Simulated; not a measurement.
# F6CrSn, r2SCAN +U: a self-consistent calculation at fixed positions

Program: an electronic-structure code (development build), plane waves with its own PAW datasets. The cell is a known structure type with other elements put in, at an estimated volume. It was generated, and needn't be a real material.

## Input

Lengths are in Å, energies in eV and positions fractional. Keys for the starting density, mixing and convergence are left out.

```yaml
crystal:
  lattice:
    - [5.24649472, 0.0, 0.0]
    - [-2.62324736, 4.54360397, 0.0]
    - [-2.62324736, 1.51453432, 4.66676209]
  atoms:
    - { symbol: F, position: [0.421, 0.981, 0.249] }
    - { symbol: F, position: [0.019, 0.191, 0.249] }
    - { symbol: F, position: [0.809, 0.579, 0.249] }
    - { symbol: F, position: [0.579, 0.019, 0.751] }
    - { symbol: F, position: [0.981, 0.809, 0.751] }
    - { symbol: F, position: [0.191, 0.421, 0.751] }
    - { symbol: Cr, position: [0.5, 0.5, 0.5] }
    - { symbol: Sn, position: [0.0, 0.0, 0.0] }
kpoints:
  mp_grid: { grid: [4, 4, 4], shift: [0.0, 0.0, 0.5] }
magnetization:
  spin_polarized: true
scf:
  occupations: { method: fermi_dirac }
hamiltonian:
  pseudopotentials: { kind: paw }
  xc: r2scan
  hubbard:
    projectors: all-electron-ortho-atomic
    sites: [{ species: Cr, l: d, u_eff: 1.17 }]
basis:
  ecutwfc: 500
```

## Result

- Free energy: -14282.0869 eV per cell, -1785.2609 eV per atom (its zero depends on the PAW datasets)
- Energy extrapolated to zero smearing: -14282.0867 eV per cell
- Valence electrons: 70
- k-points at the start of the run: 32 (the crystal's symmetry wasn't imposed)
- Spin: collinear
- Total spin moment of the cell: about 4.0 μB

Electrons near each atom are the smooth valence density's integral over a sphere (radii in Å: F 0.96, Cr 1.40, Sn 1.40). The spheres may overlap, only waves up to 11 Å⁻¹ are summed, and the values aren't ionic charges. The spin moments are the program's own, from other spheres that don't overlap.

| Atom | Electrons | Spin moment, μB |
|---|---|---|
| F 1 | 6.72 | -0.01 |
| F 2 | 6.73 | 0.01 |
| F 3 | 6.73 | 0.01 |
| F 4 | 6.72 | -0.01 |
| F 5 | 6.73 | 0.01 |
| F 6 | 6.73 | 0.01 |
| Cr 7 | 12.36 | 3.54 |
| Sn 8 | 12.68 | 0.00 |

Eigenvalues of the Hubbard occupation matrices (spin up; spin down):

- Cr 7 3d: 0.11 0.98 0.98 0.98 0.99; 0.02 0.02 0.02 0.05 0.07

Long-wave Fourier components of the smooth valence density, as its integral over the cell times exp(-iG·r), in electrons:

| h k l | d, Å | Re | Im |
|---|---|---|---|
| 0 0 1 | 4.667 | -0.57 | 0.00 |
| 0 1 0 | 4.322 | 5.08 | 0.00 |
| 1 0 0 | 4.322 | 5.15 | 0.00 |
| 1 -1 -1 | 4.322 | 5.11 | 0.00 |
| 0 1 1 | 3.811 | 15.7 | 0.00 |
| 1 0 -1 | 3.811 | 15.7 | 0.00 |
| 1 -1 0 | 3.811 | 15.7 | 0.00 |
| 0 1 -1 | 2.773 | 20.0 | 0.00 |
| 1 0 1 | 2.773 | 19.9 | 0.00 |
| 1 -1 -2 | 2.773 | 19.8 | 0.00 |
| 1 1 0 | 2.623 | 2.20 | 0.00 |
| 1 -2 -1 | 2.623 | 2.25 | 0.00 |
| 2 -1 -1 | 2.623 | 2.20 | 0.00 |
| 0 1 2 | 2.384 | -5.91 | 0.00 |

This state isn't known to be the ground state.
